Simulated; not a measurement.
# ThSb, PBE0: a self-consistent calculation at fixed positions

Program: an electronic-structure code (development build), plane waves with its own PAW datasets. The cell is a known structure type with other elements put in, then strained and with its atoms displaced. It was generated, and needn't be a real material.

## Input

Lengths are in Å, energies in eV and positions fractional. Keys for the starting density, mixing and convergence are left out.

```yaml
crystal:
  lattice:
    - [0.016733, 3.118601, 3.158991]
    - [3.194576, -0.036227, 3.211951]
    - [3.214626, 3.191611, -0.056276]
  atoms:
    - { symbol: Th, position: [0.984923, 0.044698, 0.991603] }
    - { symbol: Sb, position: [0.523455, 0.508287, 0.492523] }
kpoints:
  mp_grid: { grid: [3, 3, 3], shift: [0, 0, 0] }
magnetization:
  spin_polarized: false
scf:
  occupations: { method: fermi_dirac, width: 0.0176 }
hamiltonian:
  pseudopotentials: { kind: paw }
  xc: pbe0
basis:
  ecutwfc: 420
```

## Result

The hybrid ran on the mesh above. Its free energy and density were then corrected to a 5×5×5 mesh, by adding the change that a PBE run showed between the two meshes.

- Free energy: -19722.3743 eV per cell, -9861.1872 eV per atom (its zero depends on the PAW datasets)
- Valence electrons: 27
- k-points at the start of the run: 14
- Spin: not polarised

Electrons near each atom are the smooth valence density's integral over a sphere (radii in Å: Th 1.40, Sb 1.40). The spheres may overlap, only waves up to 11 Å⁻¹ are summed, and the values aren't ionic charges.

| Atom | Electrons |
|---|---|
| Th 1 | 8.41 |
| Sb 2 | 13.35 |

Long-wave Fourier components of the smooth valence density, as its integral over the cell times exp(-iG·r), in electrons:

| h k l | d, Å | Re | Im |
|---|---|---|---|
| 0 0 1 | 3.746 | -5.08 | -0.21 |
| 0 1 0 | 3.714 | -5.30 | -0.96 |
| 1 1 1 | 3.659 | -5.05 | 0.88 |
| 1 0 0 | 3.633 | -5.00 | 2.03 |
| 1 1 0 | 3.212 | 13.4 | -2.65 |
| 0 1 1 | 3.196 | 13.4 | -1.00 |
| 1 0 1 | 3.172 | 13.3 | -0.32 |
| 0 1 -1 | 2.296 | 8.54 | -1.27 |
| 1 0 -1 | 2.267 | 8.40 | -1.23 |
| 1 2 1 | 2.265 | 8.20 | -2.07 |
| 1 1 2 | 2.264 | 8.44 | -0.85 |
| 1 -1 0 | 2.238 | 8.21 | -0.02 |
| 2 1 1 | 2.219 | 7.94 | -2.01 |
| 1 1 -1 | 1.955 | -4.52 | 1.14 |

This state isn't known to be the ground state.
